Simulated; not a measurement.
# Ge4La2Ag2, r2SCAN: a self-consistent calculation at fixed positions

Program: an electronic-structure code (development build), plane waves with its own PAW datasets. The cell is a known structure type with other elements put in, at an estimated volume. It was generated, and needn't be a real material.

## Input

Lengths are in Å, energies in eV and positions fractional. Keys for the starting density, mixing and convergence are left out.

```yaml
crystal:
  lattice:
    - [4.266753, 0.0, 0.0]
    - [0.0, 4.266753, 0.0]
    - [0.0, 0.0, 9.170334]
  atoms:
    - { symbol: Ge, position: [0.25, 0.25, 0.818] }
    - { symbol: Ge, position: [0.75, 0.75, 0.182] }
    - { symbol: La, position: [0.75, 0.75, 0.7622] }
    - { symbol: La, position: [0.25, 0.25, 0.2378] }
    - { symbol: Ge, position: [0.75, 0.25, 0.5] }
    - { symbol: Ge, position: [0.25, 0.75, 0.5] }
    - { symbol: Ag, position: [0.75, 0.25, 0.0] }
    - { symbol: Ag, position: [0.25, 0.75, 0.0] }
kpoints:
  mp_grid: { grid: [4, 4, 2], shift: [0.5, 0.5, 0.5] }
magnetization:
  spin_polarized: false
scf:
  occupations: { method: fermi_dirac, width: 0.1495 }
  lower_state_search: "off"
hamiltonian:
  pseudopotentials: { kind: paw }
  xc: r2scan
basis:
  ecutwfc: 500
```

## Result

- Free energy: -44951.0310 eV per cell, -5618.8789 eV per atom (its zero depends on the PAW datasets)
- Energy extrapolated to zero smearing: -44950.8788 eV per cell
- Valence electrons: 116
- k-points at the start of the run: 3
- Spin: not polarised

Electrons near each atom are the smooth valence density's integral over a sphere (radii in Å: Ge 1.40, La 1.40, Ag 1.40). The spheres may overlap, only waves up to 11 Å⁻¹ are summed, and the values aren't ionic charges.

| Atom | Electrons |
|---|---|
| Ge 1 | 13.07 |
| Ge 2 | 13.07 |
| La 3 | 8.37 |
| La 4 | 8.37 |
| Ge 5 | 12.75 |
| Ge 6 | 12.75 |
| Ag 7 | 18.35 |
| Ag 8 | 18.35 |

Long-wave Fourier components of the smooth valence density, as its integral over the cell times exp(-iG·r), in electrons:

| h k l | d, Å | Re | Im |
|---|---|---|---|
| 0 0 1 | 9.170 | 22.0 | 0.00 |
| 0 0 2 | 4.585 | 25.8 | 0.00 |
| 0 1 1 | 3.869 | 8.64 | 0.00 |
| 0 1 -1 | 3.869 | -8.64 | 0.00 |
| 1 0 1 | 3.869 | 8.64 | 0.00 |
| 1 0 -1 | 3.869 | -8.64 | 0.00 |
| 0 1 2 | 3.124 | 13.6 | 0.00 |
| 0 1 -2 | 3.124 | -13.6 | 0.00 |
| 1 0 2 | 3.124 | 13.6 | 0.00 |
| 1 0 -2 | 3.124 | -13.6 | 0.00 |
| 0 0 3 | 3.057 | -14.6 | 0.00 |
| 1 1 0 | 3.017 | 17.4 | 0.00 |
| 1 -1 0 | 3.017 | -17.4 | 0.00 |
| 1 1 1 | 2.866 | -2.72 | 0.00 |

This state isn't known to be the ground state.
